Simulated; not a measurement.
# Rh3Cr3As3, r2SCAN: a self-consistent calculation at fixed positions

Program: an electronic-structure code (development build), plane waves with its own PAW datasets. The cell is strained, with displaced atoms. It was generated, and needn't be a real material.

## Input

Lengths are in Å, energies in eV and positions fractional. Keys for the starting density, mixing and convergence are left out.

```yaml
crystal:
  lattice:
    - [6.454073, -0.007216, 0.041704]
    - [-3.233286, 5.818013, 0.021396]
    - [0.024288, 0.028411, 3.773512]
  atoms:
    - { symbol: Rh, position: [0.266429, 0.001327, 0.986814] }
    - { symbol: Rh, position: [0.748749, 0.748184, 0.988733] }
    - { symbol: Rh, position: [0.006001, 0.261698, 0.004013] }
    - { symbol: Cr, position: [0.584424, 0.000383, 0.501043] }
    - { symbol: Cr, position: [0.419447, 0.415347, 0.509921] }
    - { symbol: Cr, position: [0.998557, 0.593908, 0.505065] }
    - { symbol: As, position: [0.992238, 0.987281, 0.503507] }
    - { symbol: As, position: [0.329376, 0.67063, 0.01471] }
    - { symbol: As, position: [0.667498, 0.338428, 0.017907] }
kpoints:
  mp_grid: { grid: [3, 3, 5], shift: [0.5, 0.5, 0.0] }
magnetization:
  spin_polarized: false
scf:
  occupations: { method: fermi_dirac }
  lower_state_search: "off"
hamiltonian:
  pseudopotentials: { kind: paw }
  xc: r2scan
basis:
  ecutwfc: 500
```

## Result

- Free energy: -43985.9983 eV per cell, -4887.3331 eV per atom (its zero depends on the PAW datasets)
- Energy extrapolated to zero smearing: -43985.7650 eV per cell
- Valence electrons: 138
- k-points at the start of the run: 23
- Spin: not polarised

Electrons near each atom are the smooth valence density's integral over a sphere (radii in Å: Rh 1.40, Cr 1.40, As 1.40). The spheres may overlap, only waves up to 11 Å⁻¹ are summed, and the values aren't ionic charges.

| Atom | Electrons |
|---|---|
| Rh 1 | 16.44 |
| Rh 2 | 16.44 |
| Rh 3 | 16.34 |
| Cr 4 | 13.04 |
| Cr 5 | 13.01 |
| Cr 6 | 13.08 |
| As 7 | 14.47 |
| As 8 | 14.39 |
| As 9 | 14.39 |

Long-wave Fourier components of the smooth valence density, as its integral over the cell times exp(-iG·r), in electrons:

| h k l | d, Å | Re | Im |
|---|---|---|---|
| 0 1 0 | 5.814 | 4.94 | 1.93 |
| 1 -1 0 | 5.648 | 4.12 | -1.97 |
| 1 0 0 | 5.637 | 4.41 | 0.41 |
| 0 0 1 | 3.773 | 17.0 | 0.62 |
| 1 -2 0 | 3.326 | 5.76 | -4.73 |
| 1 1 0 | 3.319 | 5.81 | -3.25 |
| 2 -1 0 | 3.227 | 8.29 | 7.61 |
| 0 1 1 | 3.187 | -4.99 | 0.47 |
| 1 0 1 | 3.163 | -2.86 | -0.68 |
| 0 1 -1 | 3.144 | -2.77 | -2.59 |
| 1 -1 1 | 3.143 | -3.38 | 3.13 |
| 1 -1 -1 | 3.131 | -5.68 | -1.50 |
| 1 0 -1 | 3.109 | -3.92 | -1.85 |
| 0 2 0 | 2.907 | 6.68 | 2.76 |

This state isn't known to be the ground state.
